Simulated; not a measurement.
# Ti2, HSE06: a self-consistent calculation at fixed positions

Program: an electronic-structure code (development build), plane waves with its own PAW datasets. The cell is a known structure type with other elements put in, at an estimated volume. It was generated, and needn't be a real material.

## Input

Lengths are in Å, energies in eV and positions fractional. Keys for the starting density, mixing and convergence are left out.

```yaml
crystal:
  lattice:
    - [2.475266, 0.0, 0.0]
    - [1.237629, 2.143646, 0.0]
    - [0.0, 0.0, 4.667938]
  atoms:
    - { symbol: Ti, position: [0.66666, 0.66667, 0.25], spin: 1.0 }
    - { symbol: Ti, position: [0.33333, 0.33333, 0.75], spin: 1.0 }
kpoints:
  mp_grid: { grid: [8, 8, 4], shift: [0, 0, 0] }
magnetization:
  spin_polarized: true
scf:
  occupations: { method: gaussian, width: 0.0748 }
hamiltonian:
  pseudopotentials: { kind: paw }
  xc: hse06
basis:
  ecutwfc: 420
```

## Result

- Free energy: -4996.0247 eV per cell, -2498.0124 eV per atom (its zero depends on the PAW datasets)
- Energy extrapolated to zero smearing: -4996.0234 eV per cell
- Valence electrons: 24
- k-points at the start of the run: 30
- Spin: collinear, with every site's spin moment under 0.01 μB

Electrons near each atom are the smooth valence density's integral over a sphere (radii in Å: Ti 1.40). The spheres may overlap, only waves up to 11 Å⁻¹ are summed, and the values aren't ionic charges.

| Atom | Electrons |
|---|---|
| Ti 1 | 11.80 |
| Ti 2 | 11.80 |

Long-wave Fourier components of the smooth valence density, as its integral over the cell times exp(-iG·r), in electrons:

| h k l | d, Å | Re | Im |
|---|---|---|---|
| 0 0 2 | 2.334 | -11.6 | 0.00 |
| 0 1 0 | 2.144 | -5.26 | 0.00 |
| 1 0 0 | 2.144 | -5.26 | 0.00 |
| 1 1 0 | 2.144 | -5.26 | 0.00 |
| 0 1 1 | 1.948 | 7.98 | 0.00 |
| 0 1 -1 | 1.948 | -7.98 | 0.00 |
| 1 0 1 | 1.948 | 7.98 | 0.00 |
| 1 0 -1 | 1.948 | -7.98 | 0.00 |
| 1 1 1 | 1.948 | -7.98 | 0.00 |
| 1 1 -1 | 1.948 | 7.98 | 0.00 |
| 0 1 2 | 1.579 | 3.40 | 0.00 |
| 0 1 -2 | 1.579 | 3.40 | 0.00 |
| 1 0 2 | 1.579 | 3.40 | 0.00 |
| 1 0 -2 | 1.579 | 3.40 | 0.00 |

This state isn't known to be the ground state.
